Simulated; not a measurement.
# Dy2Pd6B2, r2SCAN +U: a self-consistent calculation at fixed positions

Program: an electronic-structure code (development build), plane waves with its own PAW datasets. The cell matches entry 1511090 of the Crystallography Open Database, at 1.027 times its volume per atom.

## Input

Lengths are in Å, energies in eV and positions fractional. Keys for the starting density, mixing and convergence are left out.

```yaml
crystal:
  lattice:
    - [4.16938099, 0.0, 4.16938099]
    - [0.0, 4.16938099, 0.0]
    - [4.16938099, 0.0, -4.16938099]
  atoms:
    - { symbol: Dy, position: [0.0, 0.0, 0.0], spin: 5.0 }
    - { symbol: Dy, position: [0.5, 0.0, 0.5], spin: -5.0 }
    - { symbol: Pd, position: [0.25, 0.5, 0.75], spin: 1.0 }
    - { symbol: Pd, position: [0.75, 0.5, 0.25], spin: -1.0 }
    - { symbol: Pd, position: [0.0, 0.0, 0.5], spin: 1.0 }
    - { symbol: Pd, position: [0.5, 0.0, 0.0], spin: -1.0 }
    - { symbol: Pd, position: [0.25, 0.5, 0.25], spin: 1.0 }
    - { symbol: Pd, position: [0.75, 0.5, 0.75], spin: -1.0 }
    - { symbol: B, position: [0.0, 0.5, 0.5] }
    - { symbol: B, position: [0.5, 0.5, 0.0] }
kpoints:
  mp_grid: { grid: [3, 4, 3], shift: [0.5, 0.5, 0.5] }
magnetization:
  spin_polarized: true
scf:
  occupations: { method: fermi_dirac }
hamiltonian:
  pseudopotentials: { kind: paw }
  xc: r2scan
  hubbard: { projectors: atomic, sites: [{ species: Dy, l: f, u_eff: 4.49 }] }
basis:
  ecutwfc: 500
```

## Result

- Free energy: -63468.9495 eV per cell, -6346.8949 eV per atom (its zero depends on the PAW datasets)
- Energy extrapolated to zero smearing: -63468.8670 eV per cell
- Valence electrons: 154
- k-points at the start of the run: 8
- Spin: collinear
- Total spin moment of the cell: about 0.0 μB

Electrons near each atom are the smooth valence density's integral over a sphere (radii in Å: Dy 1.40, Pd 1.40, B 1.15). The spheres may overlap, only waves up to 11 Å⁻¹ are summed, and the values aren't ionic charges. The spin moments are the program's own, from other spheres that don't overlap.

| Atom | Electrons | Spin moment, μB |
|---|---|---|
| Dy 1 | 17.76 | 5.06 |
| Dy 2 | 17.76 | -5.06 |
| Pd 3 | 17.69 | 0.00 |
| Pd 4 | 17.69 | 0.00 |
| Pd 5 | 17.69 | 0.00 |
| Pd 6 | 17.69 | 0.00 |
| Pd 7 | 17.69 | 0.00 |
| Pd 8 | 17.69 | 0.00 |
| B 9 | 3.40 | 0.00 |
| B 10 | 3.40 | 0.00 |

Long-wave Fourier components of the smooth valence density, as its integral over the cell times exp(-iG·r), in electrons:

| h k l | d, Å | Re | Im |
|---|---|---|---|
| 0 1 0 | 4.169 | -2.19 | 0.00 |
| 1 0 1 | 4.169 | -2.20 | 0.00 |
| 1 0 -1 | 4.169 | -2.20 | 0.00 |
| 0 0 2 | 2.948 | 4.18 | 0.00 |
| 1 1 1 | 2.948 | 4.16 | 0.00 |
| 1 1 -1 | 2.948 | 4.16 | 0.00 |
| 1 -1 1 | 2.948 | 4.16 | 0.00 |
| 1 -1 -1 | 2.948 | 4.16 | 0.00 |
| 2 0 0 | 2.948 | 4.15 | 0.00 |
| 0 1 2 | 2.407 | 75.6 | 0.00 |
| 0 1 -2 | 2.407 | 75.6 | 0.00 |
| 2 1 0 | 2.407 | 75.6 | 0.00 |
| 2 -1 0 | 2.407 | 75.6 | 0.00 |
| 0 2 0 | 2.085 | 66.0 | 0.00 |

This state isn't known to be the ground state. An open f shell has many self-consistent states, and a run often ends in a higher one.
